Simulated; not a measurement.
# Ba2O6Ti2, PBE +U: a self-consistent calculation at fixed positions

Program: an electronic-structure code (development build), plane waves with its own PAW datasets. The cell matches entry 4124842 of the Crystallography Open Database, at 1.033 times its volume per atom.

## Input

Lengths are in Å, energies in eV and positions fractional. Keys for the starting density, mixing and convergence are left out.

```yaml
crystal:
  lattice:
    - [4.07795388, 4.07795388, 0.0]
    - [0.0, 4.07795388, 4.07795388]
    - [4.07795388, 0.0, 4.07795388]
  atoms:
    - { symbol: Ba, position: [0.0, 0.0, 0.0] }
    - { symbol: Ba, position: [0.5, 0.5, 0.5] }
    - { symbol: O, position: [0.0, 0.5, 0.5] }
    - { symbol: O, position: [0.5, 0.0, 0.0] }
    - { symbol: O, position: [0.0, 0.5, 0.0] }
    - { symbol: O, position: [0.5, 0.0, 0.5] }
    - { symbol: O, position: [0.0, 0.0, 0.5] }
    - { symbol: O, position: [0.5, 0.5, 0.0] }
    - { symbol: Ti, position: [0.25, 0.25, 0.25] }
    - { symbol: Ti, position: [0.75, 0.75, 0.75] }
kpoints:
  mp_grid: { grid: [4, 4, 4], shift: [0.0, 0.0, 0.0] }
magnetization:
  spin_polarized: true
scf:
  occupations: { method: methfessel_paxton, width: 0.0839 }
hamiltonian:
  pseudopotentials: { kind: paw }
  xc: pbe
  hubbard:
    projectors: all-electron-ortho-atomic
    sites: [{ species: Ti, l: d, u_eff: 2.76 }]
basis:
  ecutwfc: 420
```

## Result

- Free energy: -20314.2116 eV per cell, -2031.4212 eV per atom (its zero depends on the PAW datasets)
- Energy extrapolated to zero smearing: -20314.2116 eV per cell
- Valence electrons: 80
- k-points at the start of the run: 8
- Spin: collinear, with every site's spin moment under 0.01 μB

Electrons near each atom are the smooth valence density's integral over a sphere (radii in Å: Ba 1.40, O 0.95, Ti 1.40). The spheres may overlap, only waves up to 11 Å⁻¹ are summed, and the values aren't ionic charges.

| Atom | Electrons |
|---|---|
| Ba 1 | 7.41 |
| Ba 2 | 7.41 |
| O 3 | 5.68 |
| O 4 | 5.68 |
| O 5 | 5.68 |
| O 6 | 5.68 |
| O 7 | 5.68 |
| O 8 | 5.68 |
| Ti 9 | 11.33 |
| Ti 10 | 11.33 |

Long-wave Fourier components of the smooth valence density, as its integral over the cell times exp(-iG·r), in electrons:

| h k l | d, Å | Re | Im |
|---|---|---|---|
| 0 1 1 | 4.078 | -17.0 | 0.00 |
| 1 0 1 | 4.078 | -17.0 | 0.00 |
| 1 1 0 | 4.078 | -17.0 | 0.00 |
| 0 1 -1 | 2.884 | 11.3 | 0.00 |
| 1 0 -1 | 2.884 | 11.3 | 0.00 |
| 1 1 2 | 2.884 | 11.3 | 0.00 |
| 1 2 1 | 2.884 | 11.3 | 0.00 |
| 1 -1 0 | 2.884 | 11.3 | 0.00 |
| 2 1 1 | 2.884 | 11.3 | 0.00 |
| 0 0 2 | 2.354 | 14.6 | 0.00 |
| 0 2 0 | 2.354 | 14.6 | 0.00 |
| 2 0 0 | 2.354 | 14.6 | 0.00 |
| 2 2 2 | 2.354 | 14.6 | 0.00 |
| 0 2 2 | 2.039 | 30.5 | 0.00 |

This state isn't known to be the ground state.
